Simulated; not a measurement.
# Si4Ni4Ho4, a composed functional: a self-consistent calculation at fixed positions

Program: an electronic-structure code (development build), plane waves with its own PAW datasets. The cell is a known structure type with other elements put in, at an estimated volume. It was generated, and needn't be a real material.

## Input

Lengths are in Å, energies in eV and positions fractional. Keys for the starting density, mixing and convergence are left out.

```yaml
crystal:
  lattice:
    - [6.543481, 0.0, 0.0]
    - [0.0, 4.279684, 0.0]
    - [0.0, 0.0, 7.443272]
  atoms:
    - { symbol: Si, position: [0.2161, 0.25, 0.592] }
    - { symbol: Si, position: [0.2839, 0.75, 0.092] }
    - { symbol: Si, position: [0.7161, 0.25, 0.908] }
    - { symbol: Si, position: [0.7839, 0.75, 0.408] }
    - { symbol: Ni, position: [0.802, 0.25, 0.569] }
    - { symbol: Ni, position: [0.698, 0.75, 0.069] }
    - { symbol: Ni, position: [0.302, 0.25, 0.931] }
    - { symbol: Ni, position: [0.198, 0.75, 0.431] }
    - { symbol: Ho, position: [0.538, 0.25, 0.285] }
    - { symbol: Ho, position: [0.962, 0.75, 0.785] }
    - { symbol: Ho, position: [0.038, 0.25, 0.215] }
    - { symbol: Ho, position: [0.462, 0.75, 0.715] }
kpoints:
  mp_grid: { grid: [3, 4, 3], shift: [0.5, 0.5, 0.0] }
magnetization:
  spin_polarized: false
scf:
  occupations: { method: fermi_dirac }
  lower_state_search: "off"
hamiltonian:
  pseudopotentials: { kind: paw }
  xc:
    exchange: { pbe: { weight: 1.0, kappa: 1.259, mu: 0.18 } }
    correlation: { pbe: { weight: 1.0, beta: 0.0668 } }
basis:
  ecutwfc: 420
```

## Result

- Free energy: -70926.3422 eV per cell, -5910.5285 eV per atom (its zero depends on the PAW datasets)
- Energy extrapolated to zero smearing: -70924.9889 eV per cell
- Valence electrons: 172
- k-points at the start of the run: 8
- Spin: not polarised

Electrons near each atom are the smooth valence density's integral over a sphere (radii in Å: Si 1.40, Ni 1.38, Ho 1.40). The spheres may overlap, only waves up to 11 Å⁻¹ are summed, and the values aren't ionic charges.

| Atom | Electrons |
|---|---|
| Si 1 | 3.42 |
| Si 2 | 3.42 |
| Si 3 | 3.42 |
| Si 4 | 3.42 |
| Ni 5 | 17.70 |
| Ni 6 | 17.70 |
| Ni 7 | 17.70 |
| Ni 8 | 17.70 |
| Ho 9 | 19.07 |
| Ho 10 | 19.07 |
| Ho 11 | 19.07 |
| Ho 12 | 19.07 |

Long-wave Fourier components of the smooth valence density, as its integral over the cell times exp(-iG·r), in electrons:

| h k l | d, Å | Re | Im |
|---|---|---|---|
| 1 0 1 | 4.914 | -5.79 | 0.00 |
| 1 0 -1 | 4.914 | -5.79 | 0.00 |
| 0 0 2 | 3.722 | -14.5 | 0.00 |
| 0 1 1 | 3.710 | -31.3 | 0.00 |
| 0 1 -1 | 3.710 | 31.3 | 0.00 |
| 2 0 0 | 3.272 | 0.92 | 0.00 |
| 1 0 2 | 3.235 | 30.2 | 0.00 |
| 1 0 -2 | 3.235 | -30.2 | 0.00 |
| 1 1 1 | 3.227 | -47.1 | 0.00 |
| 1 1 -1 | 3.227 | -47.1 | 0.00 |
| 1 -1 1 | 3.227 | 47.1 | 0.00 |
| 1 -1 -1 | 3.227 | 47.1 | 0.00 |
| 2 0 1 | 2.995 | -37.3 | 0.00 |
| 2 0 -1 | 2.995 | 37.3 | 0.00 |

This state isn't known to be the ground state.
